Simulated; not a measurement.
# DyP, PBE: a self-consistent calculation at fixed positions

Program: an electronic-structure code (development build), plane waves with its own PAW datasets. The cell is a known structure type with other elements put in, then strained and with its atoms displaced. It was generated, and needn't be a real material.

## Input

Lengths are in Å, energies in eV and positions fractional. Keys for the starting density, mixing and convergence are left out.

```yaml
crystal:
  lattice:
    - [-0.035585, 2.900582, 2.794072]
    - [2.83868, -0.043757, 2.802244]
    - [2.853442, 2.923516, -0.058519]
  atoms:
    - { symbol: Dy, position: [0.49068, 0.513246, 0.505509] }
    - { symbol: P, position: [0.990494, 0.96997, 0.993858] }
kpoints:
  mp_grid: { grid: [5, 5, 5], shift: [0.0, 0.0, 0.0] }
magnetization:
  spin_polarized: false
scf:
  occupations: { method: fermi_dirac }
  lower_state_search: "off"
hamiltonian:
  pseudopotentials: { kind: paw }
  xc: pbe
basis:
  ecutwfc: 420
```

## Result

- Free energy: -11360.1760 eV per cell, -5680.0880 eV per atom (its zero depends on the PAW datasets)
- Energy extrapolated to zero smearing: -11359.8004 eV per cell
- Valence electrons: 25
- k-points at the start of the run: 63
- Spin: not polarised

Electrons near each atom are the smooth valence density's integral over a sphere (radii in Å: Dy 1.40, P 1.39). The spheres may overlap, only waves up to 11 Å⁻¹ are summed, and the values aren't ionic charges.

| Atom | Electrons |
|---|---|
| Dy 1 | 17.86 |
| P 2 | 4.53 |

Long-wave Fourier components of the smooth valence density, as the integral over the cell of the density times exp(-iG·r), in electrons:

| h k l | d, Å | Re | Im |
|---|---|---|---|
| 0 0 1 | 3.356 | -11.3 | 0.56 |
| 0 1 0 | 3.332 | -11.3 | 1.57 |
| 1 0 0 | 3.321 | -11.2 | -0.66 |
| 1 1 1 | 3.265 | -11.3 | 1.44 |
| 1 0 1 | 2.933 | 14.2 | 0.47 |
| 0 1 1 | 2.864 | 13.7 | -1.04 |
| 1 1 0 | 2.826 | 13.6 | 0.11 |
| 0 1 -1 | 2.059 | 9.31 | -0.38 |
| 1 -1 0 | 2.057 | 9.22 | 1.21 |
| 1 1 2 | 2.041 | 9.16 | -0.71 |
| 1 0 -1 | 2.030 | 9.06 | 0.83 |
| 2 1 1 | 2.012 | 9.00 | 0.10 |
| 1 2 1 | 1.994 | 8.76 | -1.09 |
| 1 -1 1 | 1.771 | -7.31 | -0.81 |

This state isn't known to be the ground state. Spin polarisation was switched off, and a magnetic state may lie much lower.
